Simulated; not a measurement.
# BaSm2NiO5, PBE: a self-consistent calculation at fixed positions

Program: an electronic-structure code (development build), plane waves with its own PAW datasets. The cell is a known structure type with other elements put in, at an estimated volume. It was generated, and needn't be a real material.

## Input

Lengths are in Å, energies in eV and positions fractional. Keys for the starting density, mixing and convergence are left out.

```yaml
crystal:
  lattice:
    - [0.0, 5.950708, 0.0]
    - [3.818614, 0.0, 0.0]
    - [1.909307, 2.975354, -5.898792]
  atoms:
    - { symbol: Ba, position: [0.0, 0.0, 0.0] }
    - { symbol: Sm, position: [0.7033, 0.2033, 0.5934] }
    - { symbol: Sm, position: [0.2967, 0.7967, 0.4066] }
    - { symbol: Ni, position: [0.5, 0.5, 0.0] }
    - { symbol: O, position: [0.5, 0.0, 0.0] }
    - { symbol: O, position: [0.11, 0.353, 0.294] }
    - { symbol: O, position: [0.596, 0.353, 0.294] }
    - { symbol: O, position: [0.89, 0.647, 0.706] }
    - { symbol: O, position: [0.404, 0.647, 0.706] }
kpoints:
  mp_grid: { grid: [4, 5, 3], shift: [0.5, 0.5, 0.0] }
magnetization:
  spin_polarized: false
scf:
  occupations: { method: gaussian, width: 0.0152 }
  lower_state_search: "off"
hamiltonian:
  pseudopotentials: { kind: paw }
  xc: pbe
basis:
  ecutwfc: 420
```

## Result

- Free energy: -31116.0299 eV per cell, -3457.3367 eV per atom (its zero depends on the PAW datasets)
- Energy extrapolated to zero smearing: -31116.0277 eV per cell
- Valence electrons: 90
- k-points at the start of the run: 30
- Spin: not polarised

Electrons near each atom are the smooth valence density's integral over a sphere (radii in Å: Ba 1.40, Sm 1.40, Ni 1.38, O 0.95). The spheres may overlap, only waves up to 11 Å⁻¹ are summed, and the values aren't ionic charges.

| Atom | Electrons |
|---|---|
| Ba 1 | 7.34 |
| Sm 2 | 13.76 |
| Sm 3 | 13.76 |
| Ni 4 | 17.84 |
| O 5 | 5.71 |
| O 6 | 5.60 |
| O 7 | 5.60 |
| O 8 | 5.60 |
| O 9 | 5.60 |

Long-wave Fourier components of the smooth valence density, as its integral over the cell times exp(-iG·r), in electrons:

| h k l | d, Å | Re | Im |
|---|---|---|---|
| 0 0 1 | 5.899 | 1.26 | 0.00 |
| 1 0 0 | 5.313 | -23.0 | 0.00 |
| 1 0 1 | 5.313 | -23.0 | 0.00 |
| 0 1 0 | 3.633 | -11.3 | 0.00 |
| 0 1 1 | 3.633 | -11.3 | 0.00 |
| 1 0 2 | 3.281 | 0.49 | 0.00 |
| 1 0 -1 | 3.281 | 0.49 | 0.00 |
| 1 1 1 | 3.214 | -4.65 | 0.00 |
| 1 -1 0 | 3.214 | -4.65 | 0.00 |
| 2 0 1 | 2.975 | 20.5 | 0.00 |
| 0 0 2 | 2.949 | 12.6 | 0.00 |
| 1 1 0 | 2.822 | 25.3 | 0.00 |
| 1 1 2 | 2.822 | 25.3 | 0.00 |
| 1 -1 1 | 2.822 | 25.3 | 0.00 |

This state isn't known to be the ground state.
